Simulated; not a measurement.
# CdV3, HSE06: a self-consistent calculation at fixed positions

Program: an electronic-structure code (development build), plane waves with its own PAW datasets. The cell matches entry 1524556 of the Crystallography Open Database, at 0.987 times its volume per atom.

## Input

Lengths are in Å, energies in eV and positions fractional. Keys for the starting density, mixing and convergence are left out.

```yaml
crystal:
  lattice:
    - [4.921399, 0.0, 0.0]
    - [0.0, 4.921399, 0.0]
    - [0.0, 0.0, 4.921399]
  atoms:
    - { symbol: Cd, position: [0.0, 0.0, 0.0] }
    - { symbol: V, position: [0.5, 0.0, 0.5] }
    - { symbol: V, position: [0.0, 0.5, 0.5] }
    - { symbol: V, position: [0.5, 0.5, 0.0] }
kpoints:
  mp_grid: { grid: [2, 2, 2], shift: [0, 0, 0] }
magnetization:
  spin_polarized: false
scf:
  occupations: { method: fermi_dirac }
hamiltonian:
  pseudopotentials: { kind: paw }
  xc: hse06
basis:
  ecutwfc: 420
```

## Result

The hybrid ran on the mesh above. Its free energy and density were then corrected to a 4×4×4 mesh, by adding the change that a PBE run showed between the two meshes.

- Free energy: -16980.9798 eV per cell, -4245.2450 eV per atom (its zero depends on the PAW datasets)
- Valence electrons: 59
- k-points at the start of the run: 4
- Spin: not polarised

Electrons near each atom are the smooth valence density's integral over a sphere (radii in Å: Cd 1.40, V 1.40). The spheres may overlap, only waves up to 11 Å⁻¹ are summed, and the values aren't ionic charges.

| Atom | Electrons |
|---|---|
| Cd 1 | 18.54 |
| V 2 | 11.38 |
| V 3 | 11.38 |
| V 4 | 11.38 |

Long-wave Fourier components of the smooth valence density, as its integral over the cell times exp(-iG·r), in electrons:

| h k l | d, Å | Re | Im |
|---|---|---|---|
| 0 0 1 | 4.921 | 6.22 | 0.00 |
| 0 1 0 | 4.921 | 6.22 | 0.00 |
| 1 0 0 | 4.921 | 6.22 | 0.00 |
| 0 1 1 | 3.480 | 5.75 | 0.00 |
| 0 1 -1 | 3.480 | 5.75 | 0.00 |
| 1 0 1 | 3.480 | 5.75 | 0.00 |
| 1 0 -1 | 3.480 | 5.75 | 0.00 |
| 1 1 0 | 3.480 | 5.75 | 0.00 |
| 1 -1 0 | 3.480 | 5.75 | 0.00 |
| 1 1 1 | 2.841 | 36.4 | 0.00 |
| 1 1 -1 | 2.841 | 36.4 | 0.00 |
| 1 -1 1 | 2.841 | 36.4 | 0.00 |
| 1 -1 -1 | 2.841 | 36.4 | 0.00 |
| 0 0 2 | 2.461 | 32.5 | 0.00 |

This state isn't known to be the ground state.
